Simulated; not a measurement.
# Tl2Cd6V2, a composed functional: a self-consistent calculation at fixed positions

Program: an electronic-structure code (development build), plane waves with its own PAW datasets. The cell is a known structure type with other elements put in, at an estimated volume. It was generated, and needn't be a real material.

## Input

Lengths are in Å, energies in eV and positions fractional. Keys for the starting density, mixing and convergence are left out.

```yaml
crystal:
  lattice:
    - [3.429955, 5.940856, 0.0]
    - [-3.429955, 5.940856, 0.0]
    - [0.0, 0.0, 5.719969]
  atoms:
    - { symbol: Tl, position: [0.3333, 0.3334, 0.25] }
    - { symbol: Tl, position: [0.6666, 0.6667, 0.75] }
    - { symbol: Cd, position: [0.169, 0.662, 0.75] }
    - { symbol: Cd, position: [0.338, 0.831, 0.25] }
    - { symbol: Cd, position: [0.169, 0.169, 0.75] }
    - { symbol: Cd, position: [0.831, 0.338, 0.25] }
    - { symbol: Cd, position: [0.662, 0.169, 0.75] }
    - { symbol: Cd, position: [0.831, 0.831, 0.25] }
    - { symbol: V, position: [0.0, 0.0, 0.0] }
    - { symbol: V, position: [0.0, 0.0, 0.5] }
kpoints:
  mp_grid: { grid: [3, 3, 3], shift: [0.0, 0.0, 0.0] }
magnetization:
  spin_polarized: false
scf:
  occupations: { method: fermi_dirac, width: 0.0208 }
  lower_state_search: "off"
hamiltonian:
  pseudopotentials: { kind: paw }
  xc: { exchange: r2scan, correlation: pbe }
basis:
  ecutwfc: 500
```

## Result

- Free energy: -78345.8113 eV per cell, -7834.5811 eV per atom (its zero depends on the PAW datasets)
- Energy extrapolated to zero smearing: -78345.7961 eV per cell
- Valence electrons: 172
- k-points at the start of the run: 8
- Spin: not polarised

Electrons near each atom are the smooth valence density's integral over a sphere (radii in Å: Tl 1.40, Cd 1.40, V 1.40). The spheres may overlap, only waves up to 11 Å⁻¹ are summed, and the values aren't ionic charges.

| Atom | Electrons |
|---|---|
| Tl 1 | 11.22 |
| Tl 2 | 11.22 |
| Cd 3 | 18.88 |
| Cd 4 | 18.88 |
| Cd 5 | 18.89 |
| Cd 6 | 18.88 |
| Cd 7 | 18.88 |
| Cd 8 | 18.89 |
| V 9 | 12.58 |
| V 10 | 12.58 |

Long-wave Fourier components of the smooth valence density, as its integral over the cell times exp(-iG·r), in electrons:

| h k l | d, Å | Re | Im |
|---|---|---|---|
| 0 1 0 | 5.941 | 28.2 | 0.00 |
| 1 0 0 | 5.941 | 28.2 | 0.00 |
| 1 1 0 | 5.941 | 28.2 | 0.00 |
| 0 1 1 | 4.120 | 12.8 | 0.00 |
| 0 1 -1 | 4.120 | -12.8 | 0.00 |
| 1 0 1 | 4.120 | 12.8 | 0.00 |
| 1 0 -1 | 4.120 | -12.8 | 0.00 |
| 1 1 1 | 4.120 | -12.8 | 0.00 |
| 1 1 -1 | 4.120 | 12.8 | 0.00 |
| 1 -1 0 | 3.430 | 4.98 | 0.01 |
| 1 2 0 | 3.430 | 4.98 | 0.00 |
| 2 1 0 | 3.430 | 4.98 | 0.00 |
| 0 2 0 | 2.970 | -30.4 | 0.00 |
| 2 0 0 | 2.970 | -30.4 | 0.00 |

This state isn't known to be the ground state.
